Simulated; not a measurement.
# Sb4F12, PBE: a self-consistent calculation at fixed positions

Program: an electronic-structure code (development build), plane waves with its own PAW datasets. The cell is strained, with displaced atoms. It was generated, and needn't be a real material.

## Input

Lengths are in Å, energies in eV and positions fractional. Keys for the starting density, mixing and convergence are left out.

```yaml
crystal:
  lattice:
    - [7.408552, 3.775705, -0.077808]
    - [2.35499, -3.547724, 0.023754]
    - [0.039639, 0.072537, -6.967077]
  atoms:
    - { symbol: Sb, position: [0.133499, 0.673381, 0.744036] }
    - { symbol: Sb, position: [0.580356, 0.172799, 0.766229] }
    - { symbol: Sb, position: [0.390224, 0.806535, 0.245504] }
    - { symbol: Sb, position: [0.894209, 0.309579, 0.26787] }
    - { symbol: F, position: [0.287217, 0.400132, 0.727581] }
    - { symbol: F, position: [0.791784, 0.907029, 0.751414] }
    - { symbol: F, position: [0.361934, 0.191906, 0.223781] }
    - { symbol: F, position: [0.876611, 0.739484, 0.261481] }
    - { symbol: F, position: [0.982821, 0.422141, 0.949274] }
    - { symbol: F, position: [0.542174, 0.911553, 0.92094] }
    - { symbol: F, position: [0.016257, 0.4476, 0.568559] }
    - { symbol: F, position: [0.518923, 0.960594, 0.573301] }
    - { symbol: F, position: [0.226556, 0.79868, 0.067543] }
    - { symbol: F, position: [0.734294, 0.334799, 0.064063] }
    - { symbol: F, position: [0.22641, 0.792181, 0.44061] }
    - { symbol: F, position: [0.708157, 0.299761, 0.429004] }
kpoints:
  mp_grid: { grid: [2, 4, 3], shift: [0.5, 0.5, 0.0] }
magnetization:
  spin_polarized: false
scf:
  occupations: { method: fermi_dirac }
  lower_state_search: "off"
hamiltonian:
  pseudopotentials: { kind: paw }
  xc: pbe
basis:
  ecutwfc: 420
```

## Result

- Free energy: -35632.9491 eV per cell, -2227.0593 eV per atom (its zero depends on the PAW datasets)
- Energy extrapolated to zero smearing: -35632.9491 eV per cell
- Valence electrons: 144
- k-points at the start of the run: 12
- Spin: not polarised

Electrons near each atom are the smooth valence density's integral over a sphere (radii in Å: Sb 1.40, F 0.96). The spheres may overlap, only waves up to 11 Å⁻¹ are summed, and the values aren't ionic charges.

| Atom | Electrons |
|---|---|
| Sb 1 | 14.20 |
| Sb 2 | 14.95 |
| Sb 3 | 14.48 |
| Sb 4 | 13.67 |
| F 5 | 6.98 |
| F 6 | 6.72 |
| F 7 | 6.97 |
| F 8 | 6.82 |
| F 9 | 6.67 |
| F 10 | 7.01 |
| F 11 | 6.77 |
| F 12 | 6.88 |
| F 13 | 6.79 |
| F 14 | 6.75 |
| F 15 | 6.78 |
| F 16 | 6.77 |

Long-wave Fourier components of the smooth valence density, as the integral over the cell of the density times exp(-iG·r), in electrons:

| h k l | d, Å | Re | Im |
|---|---|---|---|
| 1 0 0 | 8.259 | -1.97 | -1.42 |
| 0 0 1 | 6.966 | -0.30 | 0.46 |
| 1 0 1 | 5.380 | -0.39 | -1.55 |
| 1 0 -1 | 5.272 | -3.48 | 5.92 |
| 0 1 0 | 4.230 | 0.06 | 0.75 |
| 2 0 0 | 4.130 | -2.08 | 6.69 |
| 1 1 0 | 3.953 | -3.01 | 5.78 |
| 0 1 -1 | 3.637 | 0.41 | -0.35 |
| 1 -1 0 | 3.601 | -59.9 | -0.39 |
| 0 1 1 | 3.594 | 0.83 | 0.37 |
| 2 0 1 | 3.585 | 42.3 | 9.78 |
| 2 0 -1 | 3.521 | -42.2 | -6.84 |
| 0 0 2 | 3.483 | -30.2 | -0.42 |
| 1 1 -1 | 3.442 | 40.7 | 10.5 |

This state isn't known to be the ground state.
